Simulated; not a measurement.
# Sr2F2Zn2P2, a composed functional: a self-consistent calculation at fixed positions

Program: an electronic-structure code (development build), plane waves with its own PAW datasets. The cell is disordered. It was generated, and needn't be a real material.

## Input

Lengths are in Å, energies in eV and positions fractional. Keys for the starting density, mixing and convergence are left out.

```yaml
crystal:
  lattice:
    - [5.184913, -0.076626, 0.177893]
    - [0.455243, 6.042752, -0.370768]
    - [-0.738095, 0.206295, 5.014684]
  atoms:
    - { symbol: Sr, position: [0.999078, 0.676044, 0.978874] }
    - { symbol: Sr, position: [0.485842, 0.394216, 0.612159] }
    - { symbol: F, position: [0.710926, 0.049571, 0.879902] }
    - { symbol: F, position: [0.483434, 0.515098, 0.116137] }
    - { symbol: Zn, position: [0.262625, 0.185876, 0.079171] }
    - { symbol: Zn, position: [0.862396, 0.091016, 0.315401] }
    - { symbol: P, position: [0.360543, 0.929248, 0.700012] }
    - { symbol: P, position: [0.491647, 0.838521, 0.265865] }
kpoints:
  mp_grid: { grid: [4, 3, 4], shift: [0.0, 0.0, 0.0] }
magnetization:
  spin_polarized: false
scf:
  occupations: { method: fermi_dirac }
  lower_state_search: "off"
hamiltonian:
  pseudopotentials: { kind: paw }
  xc: { exchange: r2scan, correlation: pbe }
basis:
  ecutwfc: 500
```

## Result

- Free energy: -16898.6874 eV per cell, -2112.3359 eV per atom (its zero depends on the PAW datasets)
- Energy extrapolated to zero smearing: -16898.6530 eV per cell
- Valence electrons: 68
- k-points at the start of the run: 26
- Spin: not polarised

Electrons near each atom are the smooth valence density's integral over a sphere (radii in Å: Sr 1.40, F 0.96, Zn 1.40, P 1.39). The spheres may overlap, only waves up to 11 Å⁻¹ are summed, and the values aren't ionic charges.

| Atom | Electrons |
|---|---|
| Sr 1 | 8.04 |
| Sr 2 | 8.07 |
| F 3 | 6.74 |
| F 4 | 6.75 |
| Zn 5 | 11.26 |
| Zn 6 | 11.09 |
| P 7 | 4.48 |
| P 8 | 4.55 |

Long-wave Fourier components of the smooth valence density, as its integral over the cell times exp(-iG·r), in electrons:

| h k l | d, Å | Re | Im |
|---|---|---|---|
| 0 1 0 | 6.059 | 9.14 | -10.0 |
| 1 0 0 | 5.148 | -7.78 | -0.53 |
| 0 0 1 | 5.039 | 14.5 | -8.92 |
| 1 1 0 | 4.034 | 6.28 | 10.2 |
| 0 1 -1 | 3.922 | 4.17 | 4.50 |
| 0 1 1 | 3.829 | -4.66 | -2.68 |
| 1 -1 0 | 3.821 | 10.7 | 4.05 |
| 1 0 -1 | 3.818 | 2.45 | -2.06 |
| 1 0 1 | 3.417 | 1.44 | -10.1 |
| 1 1 -1 | 3.321 | -5.38 | 7.89 |
| 1 -1 -1 | 3.147 | -4.44 | 3.75 |
| 0 2 0 | 3.030 | 5.79 | -14.3 |
| 1 1 1 | 3.002 | -15.6 | -1.35 |
| 1 -1 1 | 2.951 | 11.1 | -12.8 |

This state isn't known to be the ground state.
